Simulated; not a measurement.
# Fe2F6, r2SCAN: a self-consistent calculation at fixed positions

Program: an electronic-structure code (development build), plane waves with its own PAW datasets. The cell is a known structure type with other elements put in, at an estimated volume. It was generated, and needn't be a real material.

## Input

Lengths are in Å, energies in eV and positions fractional. Keys for the starting density, mixing and convergence are left out.

```yaml
crystal:
  lattice:
    - [5.114763, 0.0, 0.0]
    - [-2.557382, 1.476502, 4.433187]
    - [-2.557382, -4.429516, 0.0]
  atoms:
    - { symbol: Fe, position: [0.0, 0.0, 0.0], spin: 4.0 }
    - { symbol: Fe, position: [0.0, 0.5, 0.5], spin: -4.0 }
    - { symbol: F, position: [0.9001, 0.75, 0.25], spin: 0.0 }
    - { symbol: F, position: [0.0999, 0.75, 0.8499], spin: 0.0 }
    - { symbol: F, position: [0.5, 0.75, 0.6501], spin: 0.0 }
    - { symbol: F, position: [0.0999, 0.25, 0.75], spin: 0.0 }
    - { symbol: F, position: [0.9001, 0.25, 0.1501], spin: 0.0 }
    - { symbol: F, position: [0.5, 0.25, 0.3499], spin: 0.0 }
kpoints:
  mp_grid: { grid: [5, 4, 4], shift: [0.0, 0.5, 0.5] }
magnetization:
  spin_polarized: true
scf:
  occupations: { method: methfessel_paxton, width: 0.0924 }
hamiltonian:
  pseudopotentials: { kind: paw }
  xc: r2scan
basis:
  ecutwfc: 500
```

## Result

- Free energy: -13833.8799 eV per cell, -1729.2350 eV per atom (its zero depends on the PAW datasets)
- Energy extrapolated to zero smearing: -13833.8799 eV per cell
- Valence electrons: 74
- k-points at the start of the run: 40
- Spin: collinear
- Total spin moment of the cell: about 0.0 μB

Electrons near each atom are the smooth valence density's integral over a sphere (radii in Å: Fe 1.40, F 0.96). The spheres may overlap, only waves up to 11 Å⁻¹ are summed, and the values aren't ionic charges. The spin moments are the program's own, from other spheres that don't overlap.

| Atom | Electrons | Spin moment, μB |
|---|---|---|
| Fe 1 | 16.08 | 3.97 |
| Fe 2 | 16.08 | -3.97 |
| F 3 | 6.78 | 0.00 |
| F 4 | 6.78 | 0.00 |
| F 5 | 6.78 | 0.00 |
| F 6 | 6.78 | 0.00 |
| F 7 | 6.78 | 0.00 |
| F 8 | 6.78 | 0.00 |

Long-wave Fourier components of the smooth valence density, as its integral over the cell times exp(-iG·r), in electrons:

| h k l | d, Å | Re | Im |
|---|---|---|---|
| 0 1 -1 | 3.687 | 31.7 | 0.00 |
| 1 0 0 | 3.687 | 31.7 | 0.00 |
| 1 -1 -1 | 3.687 | 31.7 | 0.00 |
| 1 1 -1 | 2.659 | 14.3 | 0.00 |
| 1 -2 0 | 2.659 | 14.3 | 0.00 |
| 0 1 1 | 2.659 | 14.3 | 0.00 |
| 1 0 -2 | 2.557 | 7.16 | 0.00 |
| 1 -1 1 | 2.557 | 7.16 | 0.00 |
| 2 -1 -1 | 2.557 | 7.16 | 0.00 |
| 0 2 0 | 2.217 | -8.36 | 0.00 |
| 2 0 -1 | 2.215 | -18.8 | 0.00 |
| 2 -2 -1 | 2.215 | 18.8 | 0.00 |
| 1 -2 1 | 2.215 | -18.8 | 0.00 |
| 1 0 1 | 2.215 | 18.8 | 0.00 |

This state isn't known to be the ground state.
